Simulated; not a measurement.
# Ba2CuHO6, a composed functional: a self-consistent calculation at fixed positions

Program: an electronic-structure code (development build), plane waves with its own PAW datasets. The cell is a known structure type with other elements put in, then strained and with its atoms displaced. It was generated, and needn't be a real material.

## Input

Lengths are in Å, energies in eV and positions fractional. Keys for the starting density, mixing and convergence are left out.

```yaml
crystal:
  lattice:
    - [-0.062781, 5.410342, -0.055199]
    - [5.184171, -0.062781, -0.159271]
    - [2.684299, 2.716618, -4.614606]
  atoms:
    - { symbol: Ba, position: [0.750625, 0.243592, 0.503904] }
    - { symbol: Ba, position: [0.246974, 0.746751, 0.50394] }
    - { symbol: Cu, position: [0.01878, 0.007803, 0.994416] }
    - { symbol: H, position: [0.504121, 0.509227, 0.985802] }
    - { symbol: O, position: [0.236806, 0.279514, 0.997774] }
    - { symbol: O, position: [0.270358, 0.769216, 0.997724] }
    - { symbol: O, position: [0.777212, 0.733717, 0.980579] }
    - { symbol: O, position: [0.734798, 0.22798, 0.010328] }
    - { symbol: O, position: [0.275113, 0.268389, 0.444475] }
    - { symbol: O, position: [0.714199, 0.717543, 0.563931] }
kpoints:
  mp_grid: { grid: [4, 4, 4], shift: [0.0, 0.5, 0.5] }
magnetization:
  spin_polarized: false
scf:
  occupations: { method: fermi_dirac }
  lower_state_search: "off"
hamiltonian:
  pseudopotentials: { kind: paw }
  xc: { exchange: { rpbe: 0.68, rpw86: 0.32 }, correlation: lda }
basis:
  ecutwfc: 420
```

## Result

- Free energy: -22224.3747 eV per cell, -2222.4375 eV per atom (its zero depends on the PAW datasets)
- Energy extrapolated to zero smearing: -22224.1536 eV per cell
- Valence electrons: 76
- k-points at the start of the run: 32
- Spin: not polarised

Electrons near each atom are the smooth valence density's integral over a sphere (radii in Å: Ba 1.40, Cu 1.40, H 0.66, O 0.95). The spheres may overlap, only waves up to 11 Å⁻¹ are summed, and the values aren't ionic charges.

| Atom | Electrons |
|---|---|
| Ba 1 | 7.44 |
| Ba 2 | 7.45 |
| Cu 3 | 19.33 |
| H 4 | 0.35 |
| O 5 | 5.51 |
| O 6 | 5.51 |
| O 7 | 5.46 |
| O 8 | 5.47 |
| O 9 | 5.49 |
| O 10 | 5.49 |

Long-wave Fourier components of the smooth valence density, as its integral over the cell times exp(-iG·r), in electrons:

| h k l | d, Å | Re | Im |
|---|---|---|---|
| 1 0 1 | 4.679 | 13.7 | -1.38 |
| 0 1 1 | 4.605 | 12.3 | -0.36 |
| 1 0 0 | 4.594 | 14.0 | -2.04 |
| 0 0 1 | 4.501 | 16.4 | 1.64 |
| 0 1 0 | 4.378 | 13.9 | -0.75 |
| 1 -1 0 | 3.786 | 16.0 | -0.71 |
| 1 1 1 | 3.695 | 16.2 | -1.81 |
| 1 -1 -1 | 2.939 | 12.6 | -2.21 |
| 1 1 2 | 2.937 | 13.1 | -2.56 |
| 1 -1 1 | 2.858 | 12.4 | 0.57 |
| 1 1 0 | 2.780 | 11.8 | -2.09 |
| 2 0 1 | 2.704 | 11.5 | -1.81 |
| 0 1 2 | 2.664 | 16.3 | -0.02 |
| 1 0 2 | 2.647 | 17.4 | -0.80 |

This state isn't known to be the ground state.
